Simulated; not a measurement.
# RbEuS2, PBE: a self-consistent calculation at fixed positions

Program: an electronic-structure code (development build), plane waves with its own PAW datasets. The cell is a known structure type with other elements put in, then strained and with its atoms displaced. It was generated, and needn't be a real material.

## Input

Lengths are in Å, energies in eV and positions fractional. Keys for the starting density, mixing and convergence are left out.

```yaml
crystal:
  lattice:
    - [2.033682, 3.514652, -0.001053]
    - [-2.060146, 3.529931, -0.012159]
    - [0.030721, -2.363232, 7.911493]
  atoms:
    - { symbol: Rb, position: [0.997698, 0.023781, 0.996685] }
    - { symbol: Eu, position: [0.498697, 0.515932, 0.491849] }
    - { symbol: S, position: [0.230727, 0.18453, 0.675857] }
    - { symbol: S, position: [0.786684, 0.788923, 0.32517] }
kpoints:
  mp_grid: { grid: [5, 5, 3], shift: [0.0, 0.5, 0.0] }
magnetization:
  spin_polarized: false
scf:
  occupations: { method: fermi_dirac }
  lower_state_search: "off"
hamiltonian:
  pseudopotentials: { kind: paw }
  xc: pbe
basis:
  ecutwfc: 420
```

## Result

- Free energy: -13838.1132 eV per cell, -3459.5283 eV per atom (its zero depends on the PAW datasets)
- Energy extrapolated to zero smearing: -13837.7150 eV per cell
- Valence electrons: 38
- k-points at the start of the run: 38
- Spin: not polarised

Electrons near each atom are the smooth valence density's integral over a sphere (radii in Å: Rb 1.40, Eu 1.40, S 1.32). The spheres may overlap, only waves up to 11 Å⁻¹ are summed, and the values aren't ionic charges.

| Atom | Electrons |
|---|---|
| Rb 1 | 7.46 |
| Eu 2 | 14.81 |
| S 3 | 5.37 |
| S 4 | 5.40 |

Long-wave Fourier components of the smooth valence density, as its integral over the cell times exp(-iG·r), in electrons:

| h k l | d, Å | Re | Im |
|---|---|---|---|
| 0 0 1 | 7.907 | -12.5 | -0.59 |
| 0 0 2 | 3.954 | 12.5 | 1.47 |
| 0 1 0 | 3.509 | -3.65 | 0.54 |
| 1 0 0 | 3.491 | -4.65 | -0.08 |
| 1 1 -1 | 3.486 | -6.03 | 0.77 |
| 0 1 -1 | 3.408 | 8.83 | -3.01 |
| 1 0 -1 | 3.379 | 9.17 | -0.16 |
| 1 1 0 | 3.373 | 9.61 | -1.79 |
| 0 1 1 | 3.038 | 17.7 | -0.71 |
| 1 0 1 | 3.036 | 18.3 | 0.46 |
| 1 1 -2 | 3.033 | 18.7 | -2.43 |
| 0 1 -2 | 2.852 | -2.39 | 1.38 |
| 1 0 -2 | 2.827 | -1.92 | 0.59 |
| 1 1 1 | 2.823 | -1.34 | 0.04 |

This state isn't known to be the ground state.
